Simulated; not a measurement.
# Cr4K6, r2SCAN: a self-consistent calculation at fixed positions

Program: an electronic-structure code (development build), plane waves with its own PAW datasets. The cell is a known structure type with other elements put in, at an estimated volume. It was generated, and needn't be a real material.

## Input

Lengths are in Å, energies in eV and positions fractional. Keys for the starting density, mixing and convergence are left out.

```yaml
crystal:
  lattice:
    - [3.569519, 6.182582, 0.0]
    - [-3.569519, 6.182582, 0.0]
    - [0.0, -4.121721, 6.522759]
  atoms:
    - { symbol: Cr, position: [0.3518, 0.3518, 0.0554] }
    - { symbol: Cr, position: [0.1482, 0.1482, 0.4446] }
    - { symbol: Cr, position: [0.6482, 0.6482, 0.9446] }
    - { symbol: Cr, position: [0.8518, 0.8518, 0.5554] }
    - { symbol: K, position: [0.5694, 0.9306, 0.75] }
    - { symbol: K, position: [0.25, 0.5694, 0.75] }
    - { symbol: K, position: [0.9306, 0.25, 0.75] }
    - { symbol: K, position: [0.4306, 0.0694, 0.25] }
    - { symbol: K, position: [0.75, 0.4306, 0.25] }
    - { symbol: K, position: [0.0694, 0.75, 0.25] }
kpoints:
  mp_grid: { grid: [3, 3, 3], shift: [0.0, 0.0, 0.0] }
magnetization:
  spin_polarized: false
scf:
  occupations: { method: fermi_dirac }
  lower_state_search: "off"
hamiltonian:
  pseudopotentials: { kind: paw }
  xc: r2scan
basis:
  ecutwfc: 500
```

## Result

- Free energy: -22755.7443 eV per cell, -2275.5744 eV per atom (its zero depends on the PAW datasets)
- Energy extrapolated to zero smearing: -22755.4889 eV per cell
- Valence electrons: 110
- k-points at the start of the run: 6
- Spin: not polarised

Electrons near each atom are the smooth valence density's integral over a sphere (radii in Å: Cr 1.40, K 1.40). The spheres may overlap, only waves up to 11 Å⁻¹ are summed, and the values aren't ionic charges.

| Atom | Electrons |
|---|---|
| Cr 1 | 13.00 |
| Cr 2 | 13.00 |
| Cr 3 | 13.00 |
| Cr 4 | 13.00 |
| K 5 | 7.99 |
| K 6 | 7.99 |
| K 7 | 7.99 |
| K 8 | 7.99 |
| K 9 | 7.99 |
| K 10 | 7.99 |

Long-wave Fourier components of the smooth valence density, as its integral over the cell times exp(-iG·r), in electrons:

| h k l | d, Å | Re | Im |
|---|---|---|---|
| 1 1 0 | 5.227 | -16.2 | 0.00 |
| 0 1 -1 | 5.227 | -16.2 | 0.00 |
| 1 0 -1 | 5.227 | -16.2 | 0.00 |
| 0 1 1 | 3.836 | -34.2 | 0.00 |
| 1 0 1 | 3.836 | -34.2 | 0.00 |
| 1 1 -2 | 3.836 | -34.2 | 0.00 |
| 1 2 -1 | 3.570 | 24.5 | 0.00 |
| 1 -1 0 | 3.570 | 24.5 | 0.00 |
| 2 1 -1 | 3.570 | 24.5 | 0.00 |
| 0 0 2 | 3.261 | -1.88 | 0.00 |
| 1 2 0 | 3.131 | -26.6 | 0.00 |
| 1 2 -2 | 3.131 | 26.6 | 0.00 |
| 1 -1 1 | 3.131 | -26.6 | 0.00 |
| 1 -1 -1 | 3.131 | 26.6 | 0.00 |

This state isn't known to be the ground state.
